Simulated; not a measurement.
# ThH2, PBE: a self-consistent calculation at fixed positions

Program: an electronic-structure code (development build), plane waves with its own PAW datasets. The cell matches entry 2310939 of the Crystallography Open Database, at 0.975 times its volume per atom.

## Input

Lengths are in Å, energies in eV and positions fractional. Keys for the starting density, mixing and convergence are left out.

```yaml
crystal:
  lattice:
    - [-2.032862, 2.032862, 2.493974]
    - [2.032862, -2.032862, 2.493974]
    - [2.032862, 2.032862, -2.493974]
  atoms:
    - { symbol: Th, position: [0.0, 0.0, 0.0] }
    - { symbol: H, position: [0.75, 0.25, 0.5] }
    - { symbol: H, position: [0.25, 0.75, 0.5] }
kpoints:
  mp_grid: { grid: [6, 6, 6], shift: [0.5, 0.5, 0.5] }
magnetization:
  spin_polarized: false
scf:
  occupations: { method: fermi_dirac }
  lower_state_search: "off"
hamiltonian:
  pseudopotentials: { kind: paw }
  xc: pbe
basis:
  ecutwfc: 420
```

## Result

- Free energy: -13266.8711 eV per cell, -4422.2904 eV per atom (its zero depends on the PAW datasets)
- Energy extrapolated to zero smearing: -13266.8497 eV per cell
- Valence electrons: 14
- k-points at the start of the run: 28
- Spin: not polarised

Electrons near each atom are the smooth valence density's integral over a sphere (radii in Å: Th 1.40, H 0.66). The spheres may overlap, only waves up to 11 Å⁻¹ are summed, and the values aren't ionic charges.

| Atom | Electrons |
|---|---|
| Th 1 | 8.53 |
| H 2 | 0.69 |
| H 3 | 0.69 |

Long-wave Fourier components of the smooth valence density, as its integral over the cell times exp(-iG·r), in electrons:

| h k l | d, Å | Re | Im |
|---|---|---|---|
| 0 1 0 | 3.151 | 4.10 | 0.00 |
| 0 1 -1 | 3.151 | 4.10 | 0.00 |
| 1 0 0 | 3.151 | 4.10 | 0.00 |
| 1 0 -1 | 3.151 | 4.10 | 0.00 |
| 0 0 1 | 2.875 | 2.11 | 0.00 |
| 1 -1 0 | 2.875 | 2.11 | 0.00 |
| 1 1 -1 | 2.494 | 1.27 | 0.00 |
| 1 -1 1 | 2.033 | 2.11 | 0.00 |
| 1 -1 -1 | 2.033 | 2.11 | 0.00 |
| 0 2 -1 | 1.884 | 1.63 | 0.00 |
| 1 1 0 | 1.884 | 1.63 | 0.00 |
| 1 1 -2 | 1.884 | 1.63 | 0.00 |
| 2 0 -1 | 1.884 | 1.63 | 0.00 |
| 0 1 1 | 1.708 | 0.29 | 0.00 |

This state isn't known to be the ground state.
